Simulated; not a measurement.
# Pd4Ce2In2, PBE: a self-consistent calculation at fixed positions

Program: an electronic-structure code (development build), plane waves with its own PAW datasets. The cell is strained, with displaced atoms. It was generated, and needn't be a real material.

## Input

Lengths are in Å, energies in eV and positions fractional. Keys for the starting density, mixing and convergence are left out.

```yaml
crystal:
  lattice:
    - [2.269478, 3.943367, 0.011002]
    - [-2.268356, 3.942719, 0.007032]
    - [0.00789, 0.020696, 9.008486]
  atoms:
    - { symbol: Pd, position: [0.349946, 0.303003, 0.576743] }
    - { symbol: Pd, position: [0.64518, 0.700061, 0.075724] }
    - { symbol: Pd, position: [0.34773, 0.333388, 0.911244] }
    - { symbol: Pd, position: [0.645626, 0.678254, 0.414966] }
    - { symbol: Ce, position: [0.315454, 0.3318, 0.239293] }
    - { symbol: Ce, position: [0.638135, 0.6737, 0.75374] }
    - { symbol: In, position: [0.000964, 0.986983, 0.997599] }
    - { symbol: In, position: [0.990914, 0.992247, 0.514256] }
kpoints:
  mp_grid: { grid: [5, 5, 2], shift: [0.5, 0.5, 0.0] }
magnetization:
  spin_polarized: false
scf:
  occupations: { method: fermi_dirac }
  lower_state_search: "off"
hamiltonian:
  pseudopotentials: { kind: paw }
  xc: pbe
basis:
  ecutwfc: 420
```

## Result

- Free energy: -52243.6045 eV per cell, -6530.4506 eV per atom (its zero depends on the PAW datasets)
- Energy extrapolated to zero smearing: -52243.3812 eV per cell
- Valence electrons: 122
- k-points at the start of the run: 26
- Spin: not polarised

Electrons near each atom are the smooth valence density's integral over a sphere (radii in Å: Pd 1.40, Ce 1.40, In 1.40). The spheres may overlap, only waves up to 11 Å⁻¹ are summed, and the values aren't ionic charges.

| Atom | Electrons |
|---|---|
| Pd 1 | 17.44 |
| Pd 2 | 17.47 |
| Pd 3 | 17.45 |
| Pd 4 | 17.37 |
| Ce 5 | 9.36 |
| Ce 6 | 9.40 |
| In 7 | 11.73 |
| In 8 | 11.68 |

Long-wave Fourier components of the smooth valence density, as its integral over the cell times exp(-iG·r), in electrons:

| h k l | d, Å | Re | Im |
|---|---|---|---|
| 0 0 1 | 9.008 | 0.85 | 1.73 |
| 0 0 2 | 4.504 | 35.2 | -0.10 |
| 1 1 0 | 3.943 | -15.9 | 0.93 |
| 1 0 0 | 3.934 | -21.6 | -1.14 |
| 0 1 0 | 3.933 | -9.68 | 1.89 |
| 1 1 1 | 3.618 | -12.0 | 3.22 |
| 1 0 1 | 3.610 | 10.7 | -0.62 |
| 1 1 -1 | 3.606 | 12.5 | -1.24 |
| 0 1 1 | 3.605 | 12.5 | 2.74 |
| 0 1 -1 | 3.603 | -13.9 | 1.97 |
| 1 0 -1 | 3.600 | -10.8 | 0.15 |
| 0 0 3 | 3.003 | -1.58 | 2.24 |
| 1 1 2 | 2.974 | 7.45 | 2.49 |
| 1 0 2 | 2.968 | 4.76 | -0.57 |

This state isn't known to be the ground state.
